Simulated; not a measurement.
# Cs2NaCl6V, RPBE: a self-consistent calculation at fixed positions

Program: an electronic-structure code (development build), plane waves with its own PAW datasets. The cell is a crystal's, with a point defect. It was generated, and needn't be a real material.

## Input

Lengths are in Å, energies in eV and positions fractional. Keys for the starting density, mixing and convergence are left out.

```yaml
crystal:
  lattice:
    - [0.057827, 5.304039, 5.269831]
    - [5.307738, 0.060938, 5.266721]
    - [5.357052, 5.350242, 0.011624]
  atoms:
    - { symbol: Cs, position: [0.256579, 0.243348, 0.224573] }
    - { symbol: Cs, position: [0.717678, 0.756017, 0.764025] }
    - { symbol: Na, position: [0.532742, 0.463106, 0.503736] }
    - { symbol: Cl, position: [0.013543, 0.972155, 0.017601] }
    - { symbol: Cl, position: [0.196836, 0.769665, 0.780095] }
    - { symbol: V, position: [0.744931, 0.245744, 0.782966] }
    - { symbol: Cl, position: [0.807352, 0.186791, 0.282595] }
    - { symbol: Cl, position: [0.209945, 0.773018, 0.255676] }
    - { symbol: Cl, position: [0.739613, 0.804149, 0.214276] }
    - { symbol: Cl, position: [0.18832, 0.256668, 0.771769] }
kpoints:
  mp_grid: { grid: [3, 3, 3], shift: [0.5, 0.5, 0.5] }
magnetization:
  spin_polarized: false
scf:
  occupations: { method: fermi_dirac }
  lower_state_search: "off"
hamiltonian:
  pseudopotentials: { kind: paw }
  xc: rpbe
basis:
  ecutwfc: 420
```

## Result

- Free energy: -22267.5034 eV per cell, -2226.7503 eV per atom (its zero depends on the PAW datasets)
- Energy extrapolated to zero smearing: -22267.2099 eV per cell
- Valence electrons: 82
- k-points at the start of the run: 14
- Spin: not polarised

Electrons near each atom are the smooth valence density's integral over a sphere (radii in Å: Cs 1.40, Na 1.40, Cl 1.28, V 1.40). The spheres may overlap, only waves up to 11 Å⁻¹ are summed, and the values aren't ionic charges.

| Atom | Electrons |
|---|---|
| Cs 1 | 6.70 |
| Cs 2 | 6.70 |
| Na 3 | 8.30 |
| Cl 4 | 6.23 |
| Cl 5 | 6.19 |
| V 6 | 11.57 |
| Cl 7 | 6.20 |
| Cl 8 | 6.25 |
| Cl 9 | 6.20 |
| Cl 10 | 6.17 |

Long-wave Fourier components of the smooth valence density, as the integral over the cell of the density times exp(-iG·r), in electrons:

| h k l | d, Å | Re | Im |
|---|---|---|---|
| 1 1 1 | 6.155 | -0.36 | 5.02 |
| 0 0 1 | 6.137 | 3.46 | 4.66 |
| 1 0 0 | 6.067 | 3.40 | 6.77 |
| 0 1 0 | 6.062 | 4.37 | -6.04 |
| 0 1 1 | 5.303 | 17.7 | -2.45 |
| 1 0 1 | 5.296 | 6.31 | -2.73 |
| 1 1 0 | 5.262 | 18.3 | 1.98 |
| 1 1 2 | 3.786 | 6.77 | 7.47 |
| 1 2 1 | 3.738 | 16.0 | 2.34 |
| 2 1 1 | 3.738 | 5.85 | -3.90 |
| 1 0 -1 | 3.732 | 16.4 | -0.45 |
| 0 1 -1 | 3.728 | 5.79 | 5.86 |
| 1 -1 0 | 3.710 | 6.17 | -0.34 |
| 1 2 2 | 3.215 | 0.48 | 3.47 |

This state isn't known to be the ground state.
